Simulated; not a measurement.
# Na4O4C4N4, r2SCAN: a self-consistent calculation at fixed positions

Program: an electronic-structure code (development build), plane waves with its own PAW datasets. The cell is a slab in vacuum. It was generated, and needn't be a real material.

## Input

Lengths are in Å, energies in eV and positions fractional. Keys for the starting density, mixing and convergence are left out.

```yaml
crystal:
  lattice:
    - [6.115421, 0.0, 0.0]
    - [-1.069422, 5.361319, 0.0]
    - [0.0, 0.0, 19.366672]
  atoms:
    - { symbol: Na, position: [0.234122, 0.552003, 0.051704] }
    - { symbol: Na, position: [0.774727, 0.653666, 0.137235] }
    - { symbol: Na, position: [0.318938, 0.752914, 0.221278] }
    - { symbol: Na, position: [0.851055, 0.845148, 0.305889] }
    - { symbol: O, position: [0.921655, 0.791067, 0.027953] }
    - { symbol: O, position: [0.476294, 0.886946, 0.112468] }
    - { symbol: O, position: [0.014453, 0.996008, 0.199384] }
    - { symbol: O, position: [0.562977, 0.089397, 0.28772] }
    - { symbol: C, position: [0.962398, 0.003944, 0.011247] }
    - { symbol: C, position: [0.498708, 0.091725, 0.097243] }
    - { symbol: C, position: [0.047944, 0.193896, 0.180675] }
    - { symbol: C, position: [0.587816, 0.294245, 0.264676] }
    - { symbol: "N", position: [0.52432, 0.306614, 0.073569] }
    - { symbol: "N", position: [0.076935, 0.421643, 0.161975] }
    - { symbol: "N", position: [0.621838, 0.509862, 0.244514] }
    - { symbol: "N", position: [0.16396, 0.604898, 0.33015] }
kpoints:
  mp_grid: { grid: [3, 4, 1], shift: [0.0, 0.5, 0.0] }
magnetization:
  spin_polarized: false
scf:
  occupations: { method: fermi_dirac }
  lower_state_search: "off"
hamiltonian:
  pseudopotentials: { kind: paw }
  xc: r2scan
basis:
  ecutwfc: 500
```

## Result

- Free energy: -10769.3733 eV per cell, -673.0858 eV per atom (its zero depends on the PAW datasets)
- Energy extrapolated to zero smearing: -10769.1592 eV per cell
- Valence electrons: 96
- k-points at the start of the run: 6
- Spin: not polarised

Electrons near each atom are the smooth valence density's integral over a sphere (radii in Å: Na 1.40, O 0.95, C 1.06, N 1.02). The spheres may overlap, only waves up to 11 Å⁻¹ are summed, and the values aren't ionic charges.

| Atom | Electrons |
|---|---|
| Na 1 | 8.23 |
| Na 2 | 8.35 |
| Na 3 | 8.36 |
| Na 4 | 8.25 |
| O 5 | 5.96 |
| O 6 | 6.17 |
| O 7 | 6.19 |
| O 8 | 6.04 |
| C 9 | 4.44 |
| C 10 | 5.74 |
| C 11 | 5.71 |
| C 12 | 5.54 |
| N 13 | 5.21 |
| N 14 | 5.18 |
| N 15 | 5.30 |
| N 16 | 4.24 |

Long-wave Fourier components of the smooth valence density, as the integral over the cell of the density times exp(-iG·r), in electrons:

| h k l | d, Å | Re | Im |
|---|---|---|---|
| 0 0 1 | 19.367 | 36.7 | -68.9 |
| 0 0 2 | 9.683 | -20.5 | -30.4 |
| 0 0 3 | 6.456 | 1.94 | -0.09 |
| 1 0 0 | 5.997 | 1.88 | 1.83 |
| 1 0 1 | 5.729 | 4.58 | -1.10 |
| 1 0 -1 | 5.729 | -1.17 | -4.33 |
| 0 1 0 | 5.361 | 0.24 | 18.0 |
| 0 1 1 | 5.167 | 9.92 | 4.48 |
| 0 1 -1 | 5.167 | -14.9 | 6.26 |
| 1 0 2 | 5.099 | 0.40 | -2.10 |
| 1 0 -2 | 5.099 | 7.40 | -7.24 |
| 0 0 4 | 4.842 | 7.01 | -17.0 |
| 0 1 2 | 4.690 | -1.43 | 1.52 |
| 0 1 -2 | 4.690 | -6.14 | -7.39 |

This state isn't known to be the ground state.
